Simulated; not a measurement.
# GdZn5, r2SCAN: a self-consistent calculation at fixed positions

Program: an electronic-structure code (development build), plane waves with its own PAW datasets. The cell is strained, with displaced atoms. It was generated, and needn't be a real material.

## Input

Lengths are in Å, energies in eV and positions fractional. Keys for the starting density, mixing and convergence are left out.

```yaml
crystal:
  lattice:
    - [2.703403, 4.652666, -0.011791]
    - [-2.845808, 4.734884, -0.129361]
    - [0.09206, -0.063812, 4.257117]
  atoms:
    - { symbol: Gd, position: [0.9586, 0.019781, 0.030608] }
    - { symbol: Zn, position: [0.541493, 0.469836, 0.487801] }
    - { symbol: Zn, position: [0.509167, 0.965464, 0.503905] }
    - { symbol: Zn, position: [0.035715, 0.472026, 0.526457] }
    - { symbol: Zn, position: [0.30648, 0.302195, 0.971993] }
    - { symbol: Zn, position: [0.659354, 0.655334, 0.013304] }
kpoints:
  mp_grid: { grid: [4, 4, 4], shift: [0.5, 0.5, 0.5] }
magnetization:
  spin_polarized: true
scf:
  occupations: { method: cold, width: 0.0929 }
hamiltonian:
  pseudopotentials: { kind: paw }
  xc: r2scan
basis:
  ecutwfc: 500
```

## Result

- Free energy: -25975.8169 eV per cell, -4329.3028 eV per atom (its zero depends on the PAW datasets)
- Energy extrapolated to zero smearing: -25975.8174 eV per cell
- Valence electrons: 78
- k-points at the start of the run: 32
- Spin: collinear
- Total spin moment of the cell: about 7.2 μB

Electrons near each atom are the smooth valence density's integral over a sphere (radii in Å: Gd 1.40, Zn 1.40). The spheres may overlap, only waves up to 11 Å⁻¹ are summed, and the values aren't ionic charges. The spin moments are the program's own, from other spheres that don't overlap.

| Atom | Electrons | Spin moment, μB |
|---|---|---|
| Gd 1 | 15.59 | 7.08 |
| Zn 2 | 11.34 | -0.01 |
| Zn 3 | 11.33 | -0.01 |
| Zn 4 | 11.36 | -0.01 |
| Zn 5 | 11.37 | -0.01 |
| Zn 6 | 11.38 | -0.01 |

Long-wave Fourier components of the smooth valence density, as its integral over the cell times exp(-iG·r), in electrons:

| h k l | d, Å | Re | Im |
|---|---|---|---|
| 0 1 0 | 4.835 | -5.37 | -4.51 |
| 1 0 0 | 4.713 | -5.79 | 3.57 |
| 1 1 0 | 4.691 | -8.34 | -2.92 |
| 0 0 1 | 4.253 | 2.93 | -0.49 |
| 0 1 -1 | 3.278 | 9.77 | 1.72 |
| 1 1 -1 | 3.197 | 10.4 | 5.74 |
| 1 0 1 | 3.191 | 14.4 | 0.91 |
| 1 0 -1 | 3.125 | 8.08 | 1.43 |
| 0 1 1 | 3.114 | 13.0 | -3.64 |
| 1 1 1 | 3.106 | 7.30 | -4.79 |
| 1 -1 0 | 2.772 | 17.0 | 5.04 |
| 1 2 0 | 2.758 | 16.7 | 3.00 |
| 2 1 0 | 2.691 | 15.9 | 14.5 |
| 0 2 0 | 2.417 | 19.9 | 4.00 |

This state isn't known to be the ground state.
